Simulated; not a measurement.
# Mn2Si4Mo4, PBE0: a self-consistent calculation at fixed positions

Program: an electronic-structure code (development build), plane waves with its own PAW datasets. The cell is a known structure type with other elements put in, at an estimated volume. It was generated, and needn't be a real material.

## Input

Lengths are in Å, energies in eV and positions fractional. Keys for the starting density, mixing and convergence are left out.

```yaml
crystal:
  lattice:
    - [6.298569, 0.0, 0.0]
    - [0.0, 6.298569, 0.0]
    - [0.0, 0.0, 3.439938]
  atoms:
    - { symbol: Mn, position: [0.0, 0.0, 0.0] }
    - { symbol: Mn, position: [0.5, 0.5, 0.0] }
    - { symbol: Si, position: [0.39, 0.89, 0.0] }
    - { symbol: Si, position: [0.11, 0.39, 0.0] }
    - { symbol: Si, position: [0.61, 0.11, 0.0] }
    - { symbol: Si, position: [0.89, 0.61, 0.0] }
    - { symbol: Mo, position: [0.18, 0.68, 0.5] }
    - { symbol: Mo, position: [0.32, 0.18, 0.5] }
    - { symbol: Mo, position: [0.82, 0.32, 0.5] }
    - { symbol: Mo, position: [0.68, 0.82, 0.5] }
kpoints:
  mp_grid: { grid: [2, 2, 3], shift: [0, 0, 0] }
magnetization:
  spin_polarized: false
scf:
  occupations: { method: fermi_dirac }
hamiltonian:
  pseudopotentials: { kind: paw }
  xc: pbe0
basis:
  ecutwfc: 420
```

## Result

The hybrid ran on the mesh above. Its free energy and density were then corrected to a 3×3×5 mesh, by adding the change that a PBE run showed between the two meshes.

- Free energy: -30167.5528 eV per cell, -3016.7553 eV per atom (its zero depends on the PAW datasets)
- Valence electrons: 102
- k-points at the start of the run: 6
- Spin: not polarised

Electrons near each atom are the smooth valence density's integral over a sphere (radii in Å: Mn 1.40, Si 1.40, Mo 1.40). The spheres may overlap, only waves up to 11 Å⁻¹ are summed, and the values aren't ionic charges.

| Atom | Electrons |
|---|---|
| Mn 1 | 14.68 |
| Mn 2 | 14.68 |
| Si 3 | 4.43 |
| Si 4 | 4.43 |
| Si 5 | 4.43 |
| Si 6 | 4.43 |
| Mo 7 | 12.79 |
| Mo 8 | 12.79 |
| Mo 9 | 12.79 |
| Mo 10 | 12.79 |

Long-wave Fourier components of the smooth valence density, as its integral over the cell times exp(-iG·r), in electrons:

| h k l | d, Å | Re | Im |
|---|---|---|---|
| 1 1 0 | 4.454 | 12.1 | 0.00 |
| 1 -1 0 | 4.454 | 12.1 | 0.00 |
| 0 0 1 | 3.440 | -6.38 | 0.00 |
| 0 2 0 | 3.149 | 1.98 | 0.00 |
| 2 0 0 | 3.149 | 1.98 | 0.00 |
| 1 2 0 | 2.817 | -17.7 | 0.00 |
| 1 -2 0 | 2.817 | 17.7 | 0.00 |
| 2 1 0 | 2.817 | 17.7 | 0.00 |
| 2 -1 0 | 2.817 | -17.7 | 0.00 |
| 1 1 1 | 2.722 | 22.5 | 0.00 |
| 1 1 -1 | 2.722 | 22.5 | 0.00 |
| 1 -1 1 | 2.722 | 22.5 | 0.00 |
| 1 -1 -1 | 2.722 | 22.5 | 0.00 |
| 0 2 1 | 2.323 | 31.6 | 0.00 |

This state isn't known to be the ground state.
